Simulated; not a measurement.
# CuO2Ag2, a composed functional +U: a self-consistent calculation at fixed positions

Program: an electronic-structure code (development build), plane waves with its own PAW datasets. The cell is a known structure type with other elements put in, at an estimated volume. It was generated, and needn't be a real material.

## Input

Lengths are in Å, energies in eV and positions fractional. Keys for the starting density, mixing and convergence are left out.

```yaml
crystal:
  lattice:
    - [0.0, 2.99371716, 0.0]
    - [2.5926584, -1.49685858, 0.0]
    - [-0.86421236, 1.49685858, -8.24769061]
  atoms:
    - { symbol: Cu, position: [0.0, 0.0, 0.0] }
    - { symbol: O, position: [0.3894, 0.6521, 0.8733] }
    - { symbol: O, position: [0.6106, 0.3479, 0.1267] }
    - { symbol: Ag, position: [0.7911, 0.22333, 0.64113] }
    - { symbol: Ag, position: [0.2089, 0.77667, 0.35887] }
kpoints:
  mp_grid: { grid: [7, 7, 3], shift: [0.5, 0.5, 0.5] }
magnetization:
  spin_polarized: false
scf:
  occupations: { method: fermi_dirac, width: 0.1339 }
  lower_state_search: "off"
hamiltonian:
  pseudopotentials: { kind: paw }
  xc:
    exchange: { pbe: { weight: 1.0, kappa: 1.235, mu: 0.1424 } }
    correlation: lda
  hubbard:
    projectors: all-electron-ortho-atomic
    sites: [{ species: Cu, l: d, u_eff: 4.17 }]
basis:
  ecutwfc: 420
```

## Result

- Free energy: -22928.9966 eV per cell, -4585.7993 eV per atom (its zero depends on the PAW datasets)
- Energy extrapolated to zero smearing: -22928.8975 eV per cell
- Valence electrons: 69
- k-points at the start of the run: 74
- Spin: not polarised

Electrons near each atom are the smooth valence density's integral over a sphere (radii in Å: Cu 1.40, O 0.95, Ag 1.40). The spheres may overlap, only waves up to 11 Å⁻¹ are summed, and the values aren't ionic charges.

| Atom | Electrons |
|---|---|
| Cu 1 | 19.15 |
| O 2 | 5.56 |
| O 3 | 5.56 |
| Ag 4 | 17.93 |
| Ag 5 | 17.93 |

Eigenvalues of the Hubbard occupation matrices (for one spin):

- Cu 1 3d: 0.79 0.89 0.99 0.99 1.00

Long-wave Fourier components of the smooth valence density, as its integral over the cell times exp(-iG·r), in electrons:

| h k l | d, Å | Re | Im |
|---|---|---|---|
| 0 0 1 | 8.248 | 3.71 | 0.00 |
| 0 0 2 | 4.124 | 10.0 | 0.00 |
| 0 0 3 | 2.749 | 28.7 | 0.00 |
| 0 1 0 | 2.579 | 12.6 | 0.00 |
| 1 0 0 | 2.579 | 13.1 | 0.00 |
| 1 -1 1 | 2.579 | 13.1 | 0.00 |
| 0 1 -1 | 2.538 | -4.41 | 0.00 |
| 1 0 1 | 2.538 | -7.32 | 0.00 |
| 1 -1 0 | 2.538 | -7.32 | 0.00 |
| 0 1 1 | 2.391 | 19.3 | 0.00 |
| 1 0 -1 | 2.391 | 17.7 | 0.00 |
| 1 -1 2 | 2.391 | 17.7 | 0.00 |
| 0 1 -2 | 2.297 | 37.0 | 0.00 |
| 1 0 2 | 2.296 | 35.1 | 0.00 |

This state isn't known to be the ground state.
